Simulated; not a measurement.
# FeO3Ba, a composed functional: a self-consistent calculation at fixed positions

Program: an electronic-structure code (development build), plane waves with its own PAW datasets. The cell is strained, with displaced atoms. It was generated, and needn't be a real material.

## Input

Lengths are in Å, energies in eV and positions fractional. Keys for the starting density, mixing and convergence are left out.

```yaml
crystal:
  lattice:
    - [4.036266, 0.034677, 0.026141]
    - [0.034677, 4.166466, 0.130473]
    - [0.026141, 0.130473, 4.094809]
  atoms:
    - { symbol: Fe, position: [0.472427, 0.499511, 0.492308], spin: 4.0 }
    - { symbol: O, position: [0.491067, 0.534295, 0.008261] }
    - { symbol: O, position: [0.004647, 0.513629, 0.516902] }
    - { symbol: O, position: [0.504815, 0.989388, 0.503124] }
    - { symbol: Ba, position: [0.006504, 0.003418, 0.989366] }
kpoints:
  mp_grid: { grid: [3, 3, 3], shift: [0, 0, 0] }
magnetization:
  spin_polarized: true
scf:
  occupations: { method: fermi_dirac }
hamiltonian:
  pseudopotentials: { kind: paw }
  xc:
    exchange: pbe
    correlation: pbe
    exx: [{ coeff: 0.235, omega: 0.974 }, { coeff: 0.083 }]
basis:
  ecutwfc: 420
```

## Result

The hybrid ran on the mesh above. Its free energy and density were then corrected to a 5×4×5 mesh, by adding the change that a PBE run showed between the two meshes.

- Free energy: -12135.8895 eV per cell, -2427.1779 eV per atom (its zero depends on the PAW datasets)
- Valence electrons: 44
- k-points at the start of the run: 14
- Spin: collinear
- Total spin moment of the cell: about 4.0 μB

Electrons near each atom are the smooth valence density's integral over a sphere (radii in Å: Fe 1.40, O 0.95, Ba 1.40). The spheres may overlap, only waves up to 11 Å⁻¹ are summed, and the values aren't ionic charges. The spin moments are the program's own, from other spheres that don't overlap.

| Atom | Electrons | Spin moment, μB |
|---|---|---|
| Fe 1 | 15.63 | 3.48 |
| O 2 | 5.60 | 0.04 |
| O 3 | 5.62 | 0.09 |
| O 4 | 5.59 | 0.01 |
| Ba 5 | 7.38 | 0.01 |

Long-wave Fourier components of the smooth valence density, as the integral over the cell of the density times exp(-iG·r), in electrons:

| h k l | d, Å | Re | Im |
|---|---|---|---|
| 0 1 0 | 4.160 | -12.4 | 1.78 |
| 0 0 1 | 4.088 | -12.6 | 0.11 |
| 1 0 0 | 4.036 | -12.4 | -2.72 |
| 0 1 1 | 3.012 | 10.1 | 0.87 |
| 1 1 0 | 2.920 | 9.53 | 1.38 |
| 1 0 1 | 2.890 | 9.42 | 2.88 |
| 1 -1 0 | 2.873 | 9.29 | 3.15 |
| 1 0 -1 | 2.855 | 9.47 | 0.17 |
| 0 1 -1 | 2.828 | 9.48 | -0.35 |
| 1 1 1 | 2.438 | 3.85 | -3.78 |
| 1 -1 -1 | 2.390 | 3.37 | 0.15 |
| 1 1 -1 | 2.319 | 3.26 | -1.66 |
| 1 -1 1 | 2.313 | 3.29 | -1.80 |
| 0 2 0 | 2.080 | 18.9 | -1.41 |

This state isn't known to be the ground state. The atoms' spin moments are those before the correction to the finer mesh. A hybrid can settle in a wrong state on a partly filled d or f shell, so these values are doubtful.
